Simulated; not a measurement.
# B2Ca6O8, a composed functional: a self-consistent calculation at fixed positions

Program: an electronic-structure code (development build), plane waves with its own PAW datasets. The cell is a known structure type with other elements put in, at an estimated volume. It was generated, and needn't be a real material.

## Input

Lengths are in Å, energies in eV and positions fractional. Keys for the starting density, mixing and convergence are left out.

```yaml
crystal:
  lattice:
    - [0.0, 4.68753, 3.236102]
    - [0.0, -4.68753, 3.236102]
    - [6.472291, 0.0, -3.236102]
  atoms:
    - { symbol: B, position: [0.1315, 0.1315, 0.263] }
    - { symbol: B, position: [0.8685, 0.8685, 0.737] }
    - { symbol: Ca, position: [0.614, 0.614, 0.228] }
    - { symbol: Ca, position: [0.386, 0.386, 0.772] }
    - { symbol: Ca, position: [0.5, 0.0, 0.0] }
    - { symbol: Ca, position: [0.0, 0.5, 0.0] }
    - { symbol: Ca, position: [0.75, 0.25, 0.5] }
    - { symbol: Ca, position: [0.25, 0.75, 0.5] }
    - { symbol: O, position: [0.75, 0.75, 0.0] }
    - { symbol: O, position: [0.25, 0.25, 0.0] }
    - { symbol: O, position: [0.5, 0.5, 0.5] }
    - { symbol: O, position: [0.0, 0.0, 0.5] }
    - { symbol: O, position: [0.3869, 0.9157, 0.3026] }
    - { symbol: O, position: [0.6131, 0.0843, 0.6974] }
    - { symbol: O, position: [0.9157, 0.3869, 0.3026] }
    - { symbol: O, position: [0.0843, 0.6131, 0.6974] }
kpoints:
  mp_grid: { grid: [4, 4, 3], shift: [0.5, 0.5, 0.0] }
magnetization:
  spin_polarized: false
scf:
  occupations: { method: fermi_dirac }
  lower_state_search: "off"
hamiltonian:
  pseudopotentials: { kind: paw }
  xc:
    exchange: { pbe: { weight: 1.0, kappa: 1.243, mu: 0.1665 } }
    correlation: pbesol
basis:
  ecutwfc: 420
```

## Result

- Free energy: -15684.9023 eV per cell, -980.3064 eV per atom (its zero depends on the PAW datasets)
- Energy extrapolated to zero smearing: -15684.8468 eV per cell
- Valence electrons: 114
- k-points at the start of the run: 16
- Spin: not polarised

Electrons near each atom are the smooth valence density's integral over a sphere (radii in Å: B 1.15, Ca 1.40, O 0.95). The spheres may overlap, only waves up to 11 Å⁻¹ are summed, and the values aren't ionic charges.

| Atom | Electrons |
|---|---|
| B 1 | 1.91 |
| B 2 | 1.91 |
| Ca 3 | 8.82 |
| Ca 4 | 8.82 |
| Ca 5 | 8.61 |
| Ca 6 | 8.61 |
| Ca 7 | 9.37 |
| Ca 8 | 9.37 |
| O 9 | 5.64 |
| O 10 | 5.64 |
| O 11 | 5.56 |
| O 12 | 5.56 |
| O 13 | 5.67 |
| O 14 | 5.67 |
| O 15 | 5.67 |
| O 16 | 5.67 |

Long-wave Fourier components of the smooth valence density, as its integral over the cell times exp(-iG·r), in electrons:

| h k l | d, Å | Re | Im |
|---|---|---|---|
| 0 0 1 | 6.472 | -5.86 | 0.00 |
| 0 1 0 | 4.926 | -7.67 | 0.00 |
| 0 1 -1 | 4.926 | -7.67 | 0.00 |
| 1 0 0 | 4.926 | -7.67 | 0.00 |
| 1 0 -1 | 4.926 | -7.67 | 0.00 |
| 1 -1 0 | 4.688 | -11.0 | 0.00 |
| 1 -1 1 | 3.796 | 8.45 | 0.00 |
| 1 -1 -1 | 3.796 | 8.45 | 0.00 |
| 0 1 1 | 3.353 | 2.97 | 0.00 |
| 0 1 -2 | 3.353 | 2.97 | 0.00 |
| 1 0 1 | 3.353 | 2.97 | 0.00 |
| 1 0 -2 | 3.353 | 2.97 | 0.00 |
| 0 0 2 | 3.236 | 14.0 | 0.00 |
| 1 1 -1 | 3.236 | -9.60 | 0.00 |

This state isn't known to be the ground state.
